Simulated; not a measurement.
# S4Se2HoTe, a composed functional: a self-consistent calculation at fixed positions

Program: an electronic-structure code (development build), plane waves with its own PAW datasets. The cell is a stack of two films. It was generated, and needn't be a real material.

## Input

Lengths are in Å, energies in eV and positions fractional. Keys for the starting density, mixing and convergence are left out.

```yaml
crystal:
  lattice:
    - [4.591842, -0.024452, -0.01271]
    - [2.317097, -4.021857, -0.045846]
    - [-0.033186, 0.119057, 11.6454]
  atoms:
    - { symbol: S, position: [0.683781, 0.17988, 0.258507] }
    - { symbol: S, position: [0.129539, 0.338023, 0.600262] }
    - { symbol: S, position: [0.079436, 0.436493, 0.083981] }
    - { symbol: S, position: [0.512477, 0.706998, 0.448996] }
    - { symbol: Se, position: [0.416069, 0.764464, 0.163502] }
    - { symbol: Se, position: [0.762128, 0.140551, 0.561906] }
    - { symbol: Ho, position: [0.304519, 0.114273, 0.781666] }
    - { symbol: Te, position: [0.111872, 0.758306, 0.91133] }
kpoints:
  mp_grid: { grid: [5, 5, 2], shift: [0.5, 0.0, 0.5] }
magnetization:
  spin_polarized: false
scf:
  occupations: { method: fermi_dirac, width: 0.0128 }
  lower_state_search: "off"
hamiltonian:
  pseudopotentials: { kind: paw }
  xc:
    exchange: { pbe: { weight: 1.0, kappa: 0.511, mu: 0.2059 } }
    correlation: lyp
basis:
  ecutwfc: 420
```

## Result

- Free energy: -32734.3217 eV per cell, -4091.7902 eV per atom (its zero depends on the PAW datasets)
- Energy extrapolated to zero smearing: -32734.3093 eV per cell
- Valence electrons: 93
- k-points at the start of the run: 25
- Spin: not polarised

Electrons near each atom are the smooth valence density's integral over a sphere (radii in Å: S 1.32, Se 1.40, Ho 1.40, Te 1.40). The spheres may overlap, only waves up to 11 Å⁻¹ are summed, and the values aren't ionic charges.

| Atom | Electrons |
|---|---|
| S 1 | 4.90 |
| S 2 | 5.42 |
| S 3 | 5.04 |
| S 4 | 4.91 |
| Se 5 | 14.56 |
| Se 6 | 14.78 |
| Ho 7 | 19.15 |
| Te 8 | 14.21 |

Long-wave Fourier components of the smooth valence density, as its integral over the cell times exp(-iG·r), in electrons:

| h k l | d, Å | Re | Im |
|---|---|---|---|
| 0 0 1 | 11.643 | 5.25 | 13.5 |
| 0 0 2 | 5.822 | -4.30 | -8.47 |
| 0 1 0 | 4.009 | 16.9 | -0.58 |
| 1 1 0 | 4.003 | 5.29 | -4.69 |
| 1 0 0 | 3.966 | -5.64 | -17.1 |
| 0 0 3 | 3.881 | -27.5 | 9.36 |
| 0 1 -1 | 3.814 | -21.5 | 7.62 |
| 1 1 -1 | 3.803 | 3.19 | 9.88 |
| 1 1 1 | 3.768 | -10.6 | -15.6 |
| 0 1 1 | 3.767 | 12.9 | 33.7 |
| 1 0 1 | 3.761 | 16.1 | -12.0 |
| 1 0 -1 | 3.749 | -8.42 | -34.3 |
| 0 1 -2 | 3.333 | -2.22 | 3.24 |
| 1 1 -2 | 3.321 | 22.7 | 18.0 |

A later search on this cell and these settings reached a state 1.8 meV per atom lower, so the state above isn't the ground state.
